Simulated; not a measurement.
# Er2Fe4, PBE: a self-consistent calculation at fixed positions

Program: an electronic-structure code (development build), plane waves with its own PAW datasets. The cell is a known structure type with other elements put in, then strained and with its atoms displaced. It was generated, and needn't be a real material.

## Input

Lengths are in Å, energies in eV and positions fractional. Keys for the starting density, mixing and convergence are left out.

```yaml
crystal:
  lattice:
    - [-0.024394, 3.619257, 3.585992]
    - [3.65623, -0.045348, 3.606947]
    - [3.643574, 3.627557, -0.032693]
  atoms:
    - { symbol: Er, position: [0.009863, 0.003172, 0.004989] }
    - { symbol: Er, position: [0.249524, 0.224704, 0.256524] }
    - { symbol: Fe, position: [0.62894, 0.646899, 0.627563] }
    - { symbol: Fe, position: [0.171414, 0.588123, 0.613643] }
    - { symbol: Fe, position: [0.638642, 0.653075, 0.088626] }
    - { symbol: Fe, position: [0.604708, 0.126328, 0.602113] }
kpoints:
  mp_grid: { grid: [4, 4, 4], shift: [0.0, 0.5, 0.5] }
magnetization:
  spin_polarized: false
scf:
  occupations: { method: fermi_dirac }
  lower_state_search: "off"
hamiltonian:
  pseudopotentials: { kind: paw }
  xc: pbe
basis:
  ecutwfc: 420
```

## Result

- Free energy: -42092.9034 eV per cell, -7015.4839 eV per atom (its zero depends on the PAW datasets)
- Energy extrapolated to zero smearing: -42092.2611 eV per cell
- Valence electrons: 108
- k-points at the start of the run: 32
- Spin: not polarised

Electrons near each atom are the smooth valence density's integral over a sphere (radii in Å: Er 1.40, Fe 1.40). The spheres may overlap, only waves up to 11 Å⁻¹ are summed, and the values aren't ionic charges.

| Atom | Electrons |
|---|---|
| Er 1 | 20.18 |
| Er 2 | 20.17 |
| Fe 3 | 15.76 |
| Fe 4 | 15.76 |
| Fe 5 | 15.73 |
| Fe 6 | 15.83 |

Long-wave Fourier components of the smooth valence density, as its integral over the cell times exp(-iG·r), in electrons:

| h k l | d, Å | Re | Im |
|---|---|---|---|
| 0 1 0 | 4.234 | 2.47 | 1.59 |
| 0 0 1 | 4.214 | -2.08 | 1.35 |
| 1 0 0 | 4.201 | -4.66 | -2.17 |
| 1 1 1 | 4.164 | 0.39 | -7.35 |
| 0 1 1 | 3.662 | -0.44 | -2.16 |
| 1 0 1 | 3.646 | 3.80 | -0.86 |
| 1 1 0 | 3.612 | -5.92 | -3.45 |
| 1 -1 0 | 2.597 | 27.3 | 3.37 |
| 0 1 -1 | 2.585 | 26.5 | 8.82 |
| 1 0 -1 | 2.576 | 27.2 | 6.85 |
| 1 1 2 | 2.571 | 25.3 | 4.11 |
| 1 2 1 | 2.567 | 25.6 | 2.83 |
| 2 1 1 | 2.547 | 25.2 | 7.01 |
| 1 -1 1 | 2.212 | 21.3 | -23.4 |

This state isn't known to be the ground state.
